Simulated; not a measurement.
# La8Pd3PtO16, r2SCAN: a self-consistent calculation at fixed positions

Program: an electronic-structure code (development build), plane waves with its own PAW datasets. The cell is a crystal's, with a point defect. It was generated, and needn't be a real material.

## Input

Lengths are in Å, energies in eV and positions fractional. Keys for the starting density, mixing and convergence are left out.

```yaml
crystal:
  lattice:
    - [1.99141, 2.055858, 6.274945]
    - [8.083461, 0.026133, -0.046255]
    - [2.076454, 6.006748, -6.250595]
  atoms:
    - { symbol: La, position: [0.020702, 0.172313, 0.32345] }
    - { symbol: La, position: [0.025154, 0.665798, 0.319265] }
    - { symbol: La, position: [0.521986, 0.41632, 0.824499] }
    - { symbol: La, position: [0.523229, 0.910375, 0.824614] }
    - { symbol: La, position: [0.478121, 0.088611, 0.170008] }
    - { symbol: La, position: [0.467008, 0.58872, 0.178316] }
    - { symbol: La, position: [0.972745, 0.341184, 0.680407] }
    - { symbol: La, position: [0.966011, 0.83747, 0.676089] }
    - { symbol: Pd, position: [0.993482, 0.007281, 0.000537] }
    - { symbol: Pd, position: [0.992418, 0.507382, 0.997958] }
    - { symbol: Pd, position: [0.495831, 0.24907, 0.498178] }
    - { symbol: Pt, position: [0.498043, 0.746128, 0.501616] }
    - { symbol: O, position: [0.246041, 0.380209, 0.248415] }
    - { symbol: O, position: [0.25667, 0.869543, 0.252582] }
    - { symbol: O, position: [0.754171, 0.120725, 0.75136] }
    - { symbol: O, position: [0.749158, 0.624819, 0.752848] }
    - { symbol: O, position: [0.996738, 0.250161, 0.001196] }
    - { symbol: O, position: [0.002959, 0.745969, 0.00243] }
    - { symbol: O, position: [0.501476, 0.002888, 0.502177] }
    - { symbol: O, position: [0.501913, 0.498083, 0.504417] }
    - { symbol: O, position: [0.133535, 0.06064, 0.627568] }
    - { symbol: O, position: [0.11784, 0.569025, 0.619254] }
    - { symbol: O, position: [0.624367, 0.314856, 0.126294] }
    - { symbol: O, position: [0.632514, 0.813364, 0.128329] }
    - { symbol: O, position: [0.366094, 0.184725, 0.867871] }
    - { symbol: O, position: [0.368477, 0.690382, 0.867677] }
    - { symbol: O, position: [0.874945, 0.442689, 0.379122] }
    - { symbol: O, position: [0.873453, 0.941108, 0.376231] }
kpoints:
  mp_grid: { grid: [3, 3, 3], shift: [0.0, 0.0, 0.0] }
magnetization:
  spin_polarized: false
scf:
  occupations: { method: fermi_dirac }
  lower_state_search: "off"
hamiltonian:
  pseudopotentials: { kind: paw }
  xc: r2scan
basis:
  ecutwfc: 500
```

## Result

- Free energy: -92745.4106 eV per cell, -3312.3361 eV per atom (its zero depends on the PAW datasets)
- Energy extrapolated to zero smearing: -92745.3110 eV per cell
- Valence electrons: 256
- k-points at the start of the run: 14
- Spin: not polarised

Electrons near each atom are the smooth valence density's integral over a sphere (radii in Å: La 1.40, Pd 1.40, Pt 1.40, O 0.95). The spheres may overlap, only waves up to 11 Å⁻¹ are summed, and the values aren't ionic charges.

| Atom | Electrons |
|---|---|
| La 1 | 8.26 |
| La 2 | 8.28 |
| La 3 | 8.26 |
| La 4 | 8.30 |
| La 5 | 8.28 |
| La 6 | 8.22 |
| La 7 | 8.27 |
| La 8 | 8.25 |
| Pd 9 | 17.60 |
| Pd 10 | 17.70 |
| Pd 11 | 17.61 |
| Pt 12 | 17.28 |
| O 13 | 5.72 |
| O 14 | 5.73 |
| O 15 | 5.71 |
| O 16 | 5.76 |
| O 17 | 5.71 |
| O 18 | 5.72 |
| O 19 | 5.72 |
| O 20 | 5.74 |
| O 21 | 5.73 |
| O 22 | 5.74 |
| O 23 | 5.76 |
| O 24 | 5.75 |
| O 25 | 5.76 |
| O 26 | 5.75 |
| O 27 | 5.74 |
| O 28 | 5.74 |

Long-wave Fourier components of the smooth valence density, as its integral over the cell times exp(-iG·r), in electrons:

| h k l | d, Å | Re | Im |
|---|---|---|---|
| 0 0 1 | 7.638 | 0.28 | 0.62 |
| 0 1 0 | 7.147 | -1.00 | 0.69 |
| 0 1 1 | 6.659 | 0.13 | 0.57 |
| 1 0 -1 | 6.274 | 43.3 | 1.76 |
| 1 1 0 | 5.860 | -0.68 | 0.69 |
| 1 0 0 | 5.835 | 0.81 | 1.01 |
| 1 1 -1 | 5.043 | -1.55 | 0.23 |
| 1 -1 -1 | 4.444 | -1.29 | -0.02 |
| 0 1 -1 | 4.433 | 0.76 | -0.30 |
| 1 1 1 | 4.335 | 1.57 | -1.17 |
| 1 0 -2 | 4.237 | 0.62 | 0.58 |
| 0 1 2 | 4.089 | 0.67 | -1.91 |
| 1 -1 -2 | 3.869 | 0.45 | -1.89 |
| 0 2 1 | 3.860 | 27.0 | -0.44 |

This state isn't known to be the ground state.
